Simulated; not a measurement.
# Ta2O6Li2, PBE: a self-consistent calculation at fixed positions

Program: an electronic-structure code (development build), plane waves with its own PAW datasets. The cell matches entry 2311711 of the Crystallography Open Database, at 1.001 times its volume per atom.

## Input

Lengths are in Å, energies in eV and positions fractional. Keys for the starting density, mixing and convergence are left out.

```yaml
crystal:
  lattice:
    - [5.149984, 0.0, 0.0]
    - [-2.574992, 4.460018, 0.0]
    - [-2.574992, 1.486673, 4.590768]
  atoms:
    - { symbol: Ta, position: [0.0013, 0.9987, 0.0039] }
    - { symbol: Ta, position: [0.5013, 0.4987, 0.5039] }
    - { symbol: O, position: [0.1203, 0.2742, 0.2103] }
    - { symbol: O, position: [0.7258, 0.6358, 0.2103] }
    - { symbol: O, position: [0.3642, 0.8797, 0.2103] }
    - { symbol: O, position: [0.2258, 0.3797, 0.7103] }
    - { symbol: O, position: [0.8642, 0.7742, 0.7103] }
    - { symbol: O, position: [0.6203, 0.1358, 0.7103] }
    - { symbol: Li, position: [0.282, 0.718, 0.846] }
    - { symbol: Li, position: [0.782, 0.218, 0.346] }
kpoints:
  mp_grid: { grid: [4, 4, 4], shift: [0.0, 0.0, 0.0] }
magnetization:
  spin_polarized: false
scf:
  occupations: { method: fermi_dirac }
  lower_state_search: "off"
hamiltonian:
  pseudopotentials: { kind: paw }
  xc: pbe
basis:
  ecutwfc: 420
```

## Result

- Free energy: -23690.7234 eV per cell, -2369.0723 eV per atom (its zero depends on the PAW datasets)
- Energy extrapolated to zero smearing: -23690.7234 eV per cell
- Valence electrons: 68
- k-points at the start of the run: 13
- Spin: not polarised

Electrons near each atom are the smooth valence density's integral over a sphere (radii in Å: Ta 1.40, O 0.95, Li 1.40). The spheres may overlap, only waves up to 11 Å⁻¹ are summed, and the values aren't ionic charges.

| Atom | Electrons |
|---|---|
| Ta 1 | 11.96 |
| Ta 2 | 11.96 |
| O 3 | 5.81 |
| O 4 | 5.81 |
| O 5 | 5.81 |
| O 6 | 5.81 |
| O 7 | 5.81 |
| O 8 | 5.81 |
| Li 9 | 3.24 |
| Li 10 | 3.24 |

Long-wave Fourier components of the smooth valence density, as its integral over the cell times exp(-iG·r), in electrons:

| h k l | d, Å | Re | Im |
|---|---|---|---|
| 1 -1 0 | 3.743 | 16.2 | 3.27 |
| 0 1 1 | 3.743 | 16.2 | 3.27 |
| 1 0 -1 | 3.743 | 16.2 | -3.27 |
| 0 1 -1 | 2.725 | 9.99 | 3.27 |
| 1 0 1 | 2.725 | 9.99 | -3.27 |
| 1 -1 -2 | 2.725 | 9.99 | 3.27 |
| 1 -2 -1 | 2.575 | 2.76 | 0.00 |
| 2 -1 -1 | 2.575 | 2.76 | 0.00 |
| 1 1 0 | 2.575 | 2.76 | 0.00 |
| 0 0 2 | 2.295 | -11.2 | -7.82 |
| 1 -2 0 | 2.246 | -16.3 | -4.18 |
| 1 -2 -2 | 2.246 | 16.3 | -4.18 |
| 2 -1 0 | 2.246 | 16.3 | 4.18 |
| 1 1 1 | 2.246 | -16.3 | -4.18 |

This state isn't known to be the ground state.
